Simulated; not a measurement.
# Cl7IAg2Au2, PBEsol: a self-consistent calculation at fixed positions

Program: an electronic-structure code (development build), plane waves with its own PAW datasets. The cell is a crystal's, with a point defect. It was generated, and needn't be a real material.

## Input

Lengths are in Å, energies in eV and positions fractional. Keys for the starting density, mixing and convergence are left out.

```yaml
crystal:
  lattice:
    - [0.042119, 4.116805, 0.07995]
    - [3.175767, -1.919489, 5.789618]
    - [10.304257, 2.055296, -5.638091]
  atoms:
    - { symbol: Cl, position: [0.285728, 0.134975, 0.141663] }
    - { symbol: Cl, position: [0.817053, 0.358977, 0.350837] }
    - { symbol: Cl, position: [0.701386, 0.872933, 0.852552] }
    - { symbol: Cl, position: [0.161331, 0.628341, 0.651363] }
    - { symbol: Cl, position: [0.264055, 0.343666, 0.920628] }
    - { symbol: Cl, position: [0.293569, 0.176269, 0.592025] }
    - { symbol: I, position: [0.778307, 0.698834, 0.092819] }
    - { symbol: Cl, position: [0.65127, 0.808445, 0.416115] }
    - { symbol: Ag, position: [0.72302, 0.259783, 0.751236] }
    - { symbol: Ag, position: [0.244574, 0.760779, 0.25862] }
    - { symbol: Au, position: [0.98508, 0.002156, 0.996853] }
    - { symbol: Au, position: [0.475353, 0.497225, 0.498757] }
kpoints:
  mp_grid: { grid: [5, 3, 2], shift: [0.0, 0.0, 0.5] }
magnetization:
  spin_polarized: false
scf:
  occupations: { method: cold, width: 0.0152 }
  lower_state_search: "off"
hamiltonian:
  pseudopotentials: { kind: paw }
  xc: pbesol
total_charge: -1
basis:
  ecutwfc: 420
```

## Result

- Free energy: -55913.4589 eV per cell, -4659.4549 eV per atom (its zero depends on the PAW datasets)
- Energy extrapolated to zero smearing: -55913.4586 eV per cell
- Valence electrons: 143
- k-points at the start of the run: 15
- Spin: not polarised

Electrons near each atom are the smooth valence density's integral over a sphere (radii in Å: Cl 1.28, I 1.40, Ag 1.40, Au 1.40). The spheres may overlap, only waves up to 11 Å⁻¹ are summed, and the values aren't ionic charges.

| Atom | Electrons |
|---|---|
| Cl 1 | 6.22 |
| Cl 2 | 6.18 |
| Cl 3 | 6.25 |
| Cl 4 | 6.21 |
| Cl 5 | 6.18 |
| Cl 6 | 6.18 |
| I 7 | 15.33 |
| Cl 8 | 6.25 |
| Ag 9 | 17.82 |
| Ag 10 | 17.92 |
| Au 11 | 18.20 |
| Au 12 | 17.97 |

Long-wave Fourier components of the smooth valence density, as its integral over the cell times exp(-iG·r), in electrons:

| h k l | d, Å | Re | Im |
|---|---|---|---|
| 0 0 1 | 11.747 | 7.59 | -5.03 |
| 0 1 0 | 6.644 | -2.94 | 8.32 |
| 0 0 2 | 5.873 | 6.92 | -5.79 |
| 0 1 -1 | 5.790 | -3.69 | 6.35 |
| 0 1 1 | 5.776 | 66.5 | 5.43 |
| 0 1 -2 | 4.407 | -6.29 | 0.79 |
| 0 1 2 | 4.394 | 4.29 | 4.14 |
| 1 0 0 | 3.924 | -2.13 | 5.80 |
| 1 0 1 | 3.922 | 11.9 | 7.20 |
| 0 0 3 | 3.916 | 1.36 | -7.75 |
| 1 -1 1 | 3.832 | 9.64 | -7.01 |
| 1 -1 0 | 3.831 | 15.0 | -4.20 |
| 1 0 -1 | 3.549 | 42.8 | 12.9 |
| 1 0 2 | 3.545 | -6.43 | -2.43 |

This state isn't known to be the ground state.
